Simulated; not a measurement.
# HgCr2S4, r2SCAN: a self-consistent calculation at fixed positions

Program: an electronic-structure code (development build), plane waves with its own PAW datasets. The cell is a known structure type with other elements put in, at an estimated volume. It was generated, and needn't be a real material.

## Input

Lengths are in Å, energies in eV and positions fractional. Keys for the starting density, mixing and convergence are left out.

```yaml
crystal:
  lattice:
    - [0.0, 5.32848633, 0.0]
    - [5.32848633, 0.0, 0.0]
    - [2.66424267, 2.66424267, -4.950408]
  atoms:
    - { symbol: Hg, position: [0.0, 0.0, 0.0] }
    - { symbol: Cr, position: [0.5, 0.5, 0.0] }
    - { symbol: Cr, position: [0.75, 0.25, 0.5] }
    - { symbol: S, position: [0.4049, 0.4092, 0.7252] }
    - { symbol: S, position: [0.5908, 0.1301, 0.2748] }
    - { symbol: S, position: [0.8699, 0.8656, 0.7252] }
    - { symbol: S, position: [0.1344, 0.5951, 0.2748] }
kpoints:
  mp_grid: { grid: [4, 4, 4], shift: [0.0, 0.0, 0.0] }
magnetization:
  spin_polarized: true
scf:
  occupations: { method: cold, width: 0.1489 }
hamiltonian:
  pseudopotentials: { kind: paw }
  xc: r2scan
basis:
  ecutwfc: 500
```

## Result

- Free energy: -24219.5727 eV per cell, -3459.9390 eV per atom (its zero depends on the PAW datasets)
- Energy extrapolated to zero smearing: -24219.5716 eV per cell
- Valence electrons: 72
- k-points at the start of the run: 14
- Spin: collinear
- Total spin moment of the cell: about 6.0 μB

Electrons near each atom are the smooth valence density's integral over a sphere (radii in Å: Hg 1.40, Cr 1.40, S 1.32). The spheres may overlap, only waves up to 11 Å⁻¹ are summed, and the values aren't ionic charges. The spin moments are the program's own, from other spheres that don't overlap.

| Atom | Electrons | Spin moment, μB |
|---|---|---|
| Hg 1 | 18.76 | 0.03 |
| Cr 2 | 13.75 | 2.59 |
| Cr 3 | 13.76 | 2.61 |
| S 4 | 5.55 | -0.08 |
| S 5 | 5.55 | -0.08 |
| S 6 | 5.55 | -0.08 |
| S 7 | 5.55 | -0.08 |

Long-wave Fourier components of the smooth valence density, as the integral over the cell of the density times exp(-iG·r), in electrons:

| h k l | d, Å | Re | Im |
|---|---|---|---|
| 0 0 1 | 4.950 | 13.7 | 0.00 |
| 0 1 0 | 4.692 | 3.22 | -11.3 |
| 0 1 1 | 4.692 | 3.22 | 11.3 |
| 1 0 0 | 4.692 | 3.22 | 11.3 |
| 1 0 1 | 4.692 | 3.22 | -11.3 |
| 1 -1 0 | 3.768 | 14.7 | 0.00 |
| 1 1 1 | 3.768 | 14.7 | 0.00 |
| 1 1 0 | 2.998 | 31.1 | 10.3 |
| 1 1 2 | 2.998 | 31.1 | -10.3 |
| 1 -1 1 | 2.998 | 31.1 | 10.3 |
| 1 -1 -1 | 2.998 | 31.1 | -10.3 |
| 0 1 -1 | 2.806 | 3.85 | 8.93 |
| 1 0 -1 | 2.806 | 3.85 | -8.93 |
| 0 1 2 | 2.806 | 3.85 | -8.93 |

This state isn't known to be the ground state.
